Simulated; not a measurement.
# Re2O12Sr4Zn2, PBE: a self-consistent calculation at fixed positions

Program: an electronic-structure code (development build), plane waves with its own PAW datasets. The cell is strained, with displaced atoms. It was generated, and needn't be a real material.

## Input

Lengths are in Å, energies in eV and positions fractional. Keys for the starting density, mixing and convergence are left out.

```yaml
crystal:
  lattice:
    - [-2.796106, 2.828783, 3.978043]
    - [5.507682, -0.004238, -0.055952]
    - [2.787631, 8.430618, -3.945113]
  atoms:
    - { symbol: Re, position: [0.254373, 0.461397, 0.271203] }
    - { symbol: Re, position: [0.729226, 0.493947, 0.762457] }
    - { symbol: O, position: [0.3589, 0.194737, 0.893815] }
    - { symbol: O, position: [0.871317, 0.274585, 0.346789] }
    - { symbol: O, position: [0.134417, 0.716045, 0.627836] }
    - { symbol: O, position: [0.591897, 0.763831, 0.142072] }
    - { symbol: O, position: [0.153282, 0.318084, 0.101028] }
    - { symbol: O, position: [0.657793, 0.350617, 0.592009] }
    - { symbol: O, position: [0.161845, 0.797156, 0.112103] }
    - { symbol: O, position: [0.681743, 0.842841, 0.632989] }
    - { symbol: O, position: [0.341943, 0.633776, 0.403972] }
    - { symbol: O, position: [0.91497, 0.742817, 0.880926] }
    - { symbol: O, position: [0.33903, 0.222443, 0.392732] }
    - { symbol: O, position: [0.889278, 0.205406, 0.861933] }
    - { symbol: Sr, position: [0.144081, 0.251273, 0.612074] }
    - { symbol: Sr, position: [0.60373, 0.262403, 0.148254] }
    - { symbol: Sr, position: [0.363785, 0.731198, 0.873766] }
    - { symbol: Sr, position: [0.849852, 0.740767, 0.363986] }
    - { symbol: Zn, position: [0.065592, 0.039595, 0.978259] }
    - { symbol: Zn, position: [0.50773, 0.00076, 0.50699] }
kpoints:
  mp_grid: { grid: [4, 4, 2], shift: [0.0, 0.5, 0.5] }
magnetization:
  spin_polarized: false
scf:
  occupations: { method: fermi_dirac }
  lower_state_search: "off"
hamiltonian:
  pseudopotentials: { kind: paw }
  xc: pbe
basis:
  ecutwfc: 420
```

## Result

- Free energy: -49364.5668 eV per cell, -2468.2283 eV per atom (its zero depends on the PAW datasets)
- Energy extrapolated to zero smearing: -49364.3835 eV per cell
- Valence electrons: 166
- k-points at the start of the run: 16
- Spin: not polarised

Electrons near each atom are the smooth valence density's integral over a sphere (radii in Å: Re 1.40, O 0.95, Sr 1.40, Zn 1.40). The spheres may overlap, only waves up to 11 Å⁻¹ are summed, and the values aren't ionic charges.

| Atom | Electrons |
|---|---|
| Re 1 | 15.28 |
| Re 2 | 13.80 |
| O 3 | 5.97 |
| O 4 | 5.78 |
| O 5 | 5.66 |
| O 6 | 5.70 |
| O 7 | 5.70 |
| O 8 | 5.70 |
| O 9 | 5.67 |
| O 10 | 5.70 |
| O 11 | 5.90 |
| O 12 | 5.71 |
| O 13 | 5.89 |
| O 14 | 5.65 |
| Sr 15 | 8.23 |
| Sr 16 | 8.08 |
| Sr 17 | 8.12 |
| Sr 18 | 8.11 |
| Zn 19 | 13.86 |
| Zn 20 | 12.03 |

Long-wave Fourier components of the smooth valence density, as its integral over the cell times exp(-iG·r), in electrons:

| h k l | d, Å | Re | Im |
|---|---|---|---|
| 0 0 1 | 9.137 | -1.96 | 0.72 |
| 1 0 0 | 4.773 | -1.03 | -8.44 |
| 1 -1 0 | 4.751 | 5.41 | 0.23 |
| 0 1 1 | 4.697 | 1.06 | 5.48 |
| 1 0 1 | 4.594 | -1.41 | -2.04 |
| 0 0 2 | 4.569 | 0.86 | 6.19 |
| 1 -1 -1 | 4.558 | -4.44 | -3.33 |
| 0 1 0 | 4.472 | -5.67 | -5.83 |
| 1 0 -1 | 3.941 | 32.4 | -10.1 |
| 1 -1 1 | 3.939 | 30.8 | -6.31 |
| 0 1 2 | 3.934 | 34.2 | -3.80 |
| 1 0 2 | 3.656 | 1.57 | -5.34 |
| 1 -1 -2 | 3.629 | -0.88 | -9.06 |
| 0 1 -1 | 3.566 | 9.35 | -4.89 |

This state isn't known to be the ground state.
